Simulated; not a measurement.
# Ag3Ca3As3, a composed functional: a self-consistent calculation at fixed positions

Program: an electronic-structure code (development build), plane waves with its own PAW datasets. The cell is a slab in vacuum. It was generated, and needn't be a real material.

## Input

Lengths are in Å, energies in eV and positions fractional. Keys for the starting density, mixing and convergence are left out.

```yaml
crystal:
  lattice:
    - [7.013376, 0.0, 0.0]
    - [-3.573971, -7.232217, 0.0]
    - [0.0, 0.0, 20.20005101]
  atoms:
    - { symbol: Ag, position: [0.904548, 0.11037, 0.5084153] }
    - { symbol: Ag, position: [0.745809, 0.739277, 0.42079102] }
    - { symbol: Ag, position: [0.187438, 0.908182, 0.4524073] }
    - { symbol: Ca, position: [0.930662, 0.455946, 0.48069328] }
    - { symbol: Ca, position: [0.364113, 0.310573, 0.44614976] }
    - { symbol: Ca, position: [0.433229, 0.730087, 0.55779396] }
    - { symbol: As, position: [0.592122, 0.141319, 0.51604123] }
    - { symbol: As, position: [0.156752, 0.329152, 0.57920898] }
    - { symbol: As, position: [0.879371, 0.758097, 0.54019588] }
kpoints:
  mp_grid: { grid: [3, 3, 1], shift: [0.0, 0.0, 0.0] }
magnetization:
  spin_polarized: false
scf:
  occupations: { method: fermi_dirac }
  lower_state_search: "off"
hamiltonian:
  pseudopotentials: { kind: paw }
  xc: { exchange: rpbe, correlation: lda }
efield:
  axis: 3
  dipole_correction: true
  amplitude: -0.239
basis:
  ecutwfc: 420
```

## Result

- Free energy: -43181.1541 eV per cell, -4797.9060 eV per atom (its zero depends on the PAW datasets)
- Energy extrapolated to zero smearing: -43181.0476 eV per cell
- Valence electrons: 132
- k-points at the start of the run: 5
- Spin: not polarised

Electrons near each atom are the smooth valence density's integral over a sphere (radii in Å: Ag 1.40, Ca 1.40, As 1.40). The spheres may overlap, only waves up to 11 Å⁻¹ are summed, and the values aren't ionic charges.

| Atom | Electrons |
|---|---|
| Ag 1 | 18.36 |
| Ag 2 | 18.01 |
| Ag 3 | 18.04 |
| Ca 4 | 8.57 |
| Ca 5 | 8.42 |
| Ca 6 | 8.36 |
| As 7 | 14.20 |
| As 8 | 14.05 |
| As 9 | 14.01 |

Long-wave Fourier components of the smooth valence density, as its integral over the cell times exp(-iG·r), in electrons:

| h k l | d, Å | Re | Im |
|---|---|---|---|
| 0 0 1 | 20.200 | -124 | -2.00 |
| 0 0 2 | 10.100 | 101 | 3.32 |
| 0 1 0 | 7.232 | 17.3 | 4.74 |
| 0 1 1 | 6.809 | -8.19 | -6.81 |
| 0 1 -1 | 6.809 | -27.2 | 0.37 |
| 0 0 3 | 6.733 | -70.2 | -3.47 |
| 1 -1 0 | 6.334 | 19.1 | 1.18 |
| 1 0 0 | 6.287 | 20.8 | 10.4 |
| 1 -1 1 | 6.043 | -28.7 | -5.61 |
| 1 -1 -1 | 6.043 | -2.95 | 4.61 |
| 1 0 1 | 6.003 | -15.0 | -8.18 |
| 1 0 -1 | 6.003 | -24.8 | -12.8 |
| 0 1 2 | 5.880 | 2.93 | 5.15 |
| 0 1 -2 | 5.880 | 34.3 | -7.04 |

This state isn't known to be the ground state.
